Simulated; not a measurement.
# Mn2Se4Hg, revPBE +U with spin-orbit coupling: a self-consistent calculation at fixed positions

Program: an electronic-structure code (development build), plane waves with its own PAW datasets. The cell is a known structure type with other elements put in, at an estimated volume. It was generated, and needn't be a real material.

## Input

Lengths are in Å, energies in eV and positions fractional. Keys for the starting density, mixing and convergence are left out.

```yaml
crystal:
  lattice:
    - [0.0, 5.581008, 0.0]
    - [5.581008, 0.0, 0.0]
    - [2.790504, 2.790504, -5.263628]
  atoms:
    - { symbol: Mn, position: [0.75, 0.25, 0.5], spin: 4.5, spin_axis: [0.0, 1.0, 0.0] }
    - { symbol: Se, position: [0.375, 0.375, 0.75] }
    - { symbol: Se, position: [0.625, 0.125, 0.25] }
    - { symbol: Se, position: [0.875, 0.875, 0.75] }
    - { symbol: Se, position: [0.125, 0.625, 0.25] }
    - { symbol: Mn, position: [0.5, 0.5, 0.0], spin: 4.5, spin_axis: [0.0, 1.0, 0.0] }
    - { symbol: Hg, position: [0.0, 0.0, 0.0] }
kpoints:
  mp_grid: { grid: [4, 4, 4], shift: [0.0, 0.0, 0.5] }
magnetization:
  noncollinear: true
  spin_orbit: true
scf:
  occupations: { method: methfessel_paxton, width: 0.2005 }
hamiltonian:
  pseudopotentials: { kind: paw_fr }
  xc: revpbe
  hubbard:
    projectors: all-electron-ortho-atomic
    sites: [{ species: Mn, l: d, u_eff: 6.92 }]
basis:
  ecutwfc: 420
```

## Result

- Free energy: -43558.9131 eV per cell, -6222.7019 eV per atom (its zero depends on the PAW datasets)
- Energy extrapolated to zero smearing: -43558.9141 eV per cell
- Valence electrons: 114
- k-points at the start of the run: 40
- Spin: spinor wavefunctions
- Total spin moment of the cell: about (0.0, 8.0, 0.0) μB

Electrons near each atom are the smooth valence density's integral over a sphere (radii in Å: Mn 1.40, Se 1.40, Hg 1.40). The spheres may overlap, only waves up to 11 Å⁻¹ are summed, and the values aren't ionic charges. The spin moments are the program's own, under a smooth weight round each atom that overlaps its neighbours', so an atom can show some of a neighbour's spin and they needn't add up to the total.

| Atom | Electrons | Spin moment (x, y, z), μB |
|---|---|---|
| Mn 1 | 14.36 | 0.01, 4.09, 0.00 |
| Se 2 | 15.32 | 0.00, -0.15, 0.00 |
| Se 3 | 15.32 | 0.00, -0.15, 0.00 |
| Se 4 | 15.32 | 0.00, -0.15, 0.00 |
| Se 5 | 15.32 | 0.00, -0.15, 0.00 |
| Mn 6 | 14.35 | -0.01, 4.11, 0.00 |
| Hg 7 | 19.08 | 0.00, -0.07, 0.00 |

Eigenvalues of the Hubbard occupation matrices (spin and orbital together):

- Mn 1 3d: 0.03 0.04 0.09 0.09 0.10 0.98 0.98 0.98 0.99 0.99
- Mn 6 3d: 0.03 0.04 0.08 0.08 0.10 0.97 0.98 0.98 0.99 0.99

Long-wave Fourier components of the smooth valence density, as its integral over the cell times exp(-iG·r), in electrons:

| h k l | d, Å | Re | Im |
|---|---|---|---|
| 0 0 1 | 5.264 | 16.8 | 0.00 |
| 0 1 0 | 4.931 | 3.76 | -12.7 |
| 0 1 1 | 4.931 | 3.76 | 12.7 |
| 1 0 0 | 4.931 | 3.76 | 12.7 |
| 1 0 1 | 4.931 | 3.76 | -12.7 |
| 1 1 1 | 3.946 | 14.8 | 0.00 |
| 1 -1 0 | 3.946 | 14.8 | 0.00 |
| 1 1 0 | 3.158 | 34.1 | 45.1 |
| 1 1 2 | 3.158 | 34.1 | -45.1 |
| 1 -1 1 | 3.158 | 34.1 | 45.1 |
| 1 -1 -1 | 3.158 | 34.1 | -45.1 |
| 0 1 2 | 2.971 | 2.10 | -10.2 |
| 0 1 -1 | 2.971 | 2.10 | 10.2 |
| 1 0 2 | 2.971 | 2.10 | 10.2 |

This state isn't known to be the ground state.
